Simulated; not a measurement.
# Co2BaAs2, PBE: a self-consistent calculation at fixed positions

Program: an electronic-structure code (development build), plane waves with its own PAW datasets. The cell is a known structure type with other elements put in, then strained and with its atoms displaced. It was generated, and needn't be a real material.

## Input

Lengths are in Å, energies in eV and positions fractional. Keys for the starting density, mixing and convergence are left out.

```yaml
crystal:
  lattice:
    - [-0.084917, 4.072268, 0.096151]
    - [4.088086, -0.084917, 0.070136]
    - [1.887961, 1.837906, -6.211832]
  atoms:
    - { symbol: Co, position: [0.753454, 0.261611, 0.494161] }
    - { symbol: Co, position: [0.260253, 0.740056, 0.49356] }
    - { symbol: Ba, position: [0.023269, 0.998676, 0.979972] }
    - { symbol: As, position: [0.341957, 0.34493, 0.287974] }
    - { symbol: As, position: [0.666569, 0.666959, 0.676078] }
kpoints:
  mp_grid: { grid: [5, 5, 3], shift: [0.5, 0.0, 0.0] }
magnetization:
  spin_polarized: false
scf:
  occupations: { method: fermi_dirac }
  lower_state_search: "off"
hamiltonian:
  pseudopotentials: { kind: paw }
  xc: pbe
basis:
  ecutwfc: 420
```

## Result

- Free energy: -25917.0219 eV per cell, -5183.4044 eV per atom (its zero depends on the PAW datasets)
- Energy extrapolated to zero smearing: -25916.9327 eV per cell
- Valence electrons: 74
- k-points at the start of the run: 38
- Spin: not polarised

Electrons near each atom are the smooth valence density's integral over a sphere (radii in Å: Co 1.39, Ba 1.40, As 1.40). The spheres may overlap, only waves up to 11 Å⁻¹ are summed, and the values aren't ionic charges.

| Atom | Electrons |
|---|---|
| Co 1 | 16.78 |
| Co 2 | 16.79 |
| Ba 3 | 7.37 |
| As 4 | 14.22 |
| As 5 | 14.36 |

Long-wave Fourier components of the smooth valence density, as its integral over the cell times exp(-iG·r), in electrons:

| h k l | d, Å | Re | Im |
|---|---|---|---|
| 0 0 1 | 6.286 | -33.3 | -1.33 |
| 0 1 0 | 3.926 | -9.24 | 0.52 |
| 1 0 0 | 3.926 | -7.81 | -0.39 |
| 0 1 1 | 3.842 | -7.31 | -0.34 |
| 1 0 1 | 3.814 | -8.80 | -1.34 |
| 0 0 2 | 3.143 | 13.7 | -0.68 |
| 1 0 -1 | 2.993 | 23.3 | -3.70 |
| 0 1 -1 | 2.980 | 24.3 | -3.40 |
| 1 -1 0 | 2.945 | -1.70 | 0.65 |
| 0 1 2 | 2.872 | 19.4 | 4.15 |
| 1 0 2 | 2.849 | 20.6 | 3.94 |
| 1 1 1 | 2.821 | -2.18 | 1.15 |
| 1 -1 -1 | 2.676 | 19.7 | -1.89 |
| 1 -1 1 | 2.657 | 20.0 | -0.82 |

This state isn't known to be the ground state.
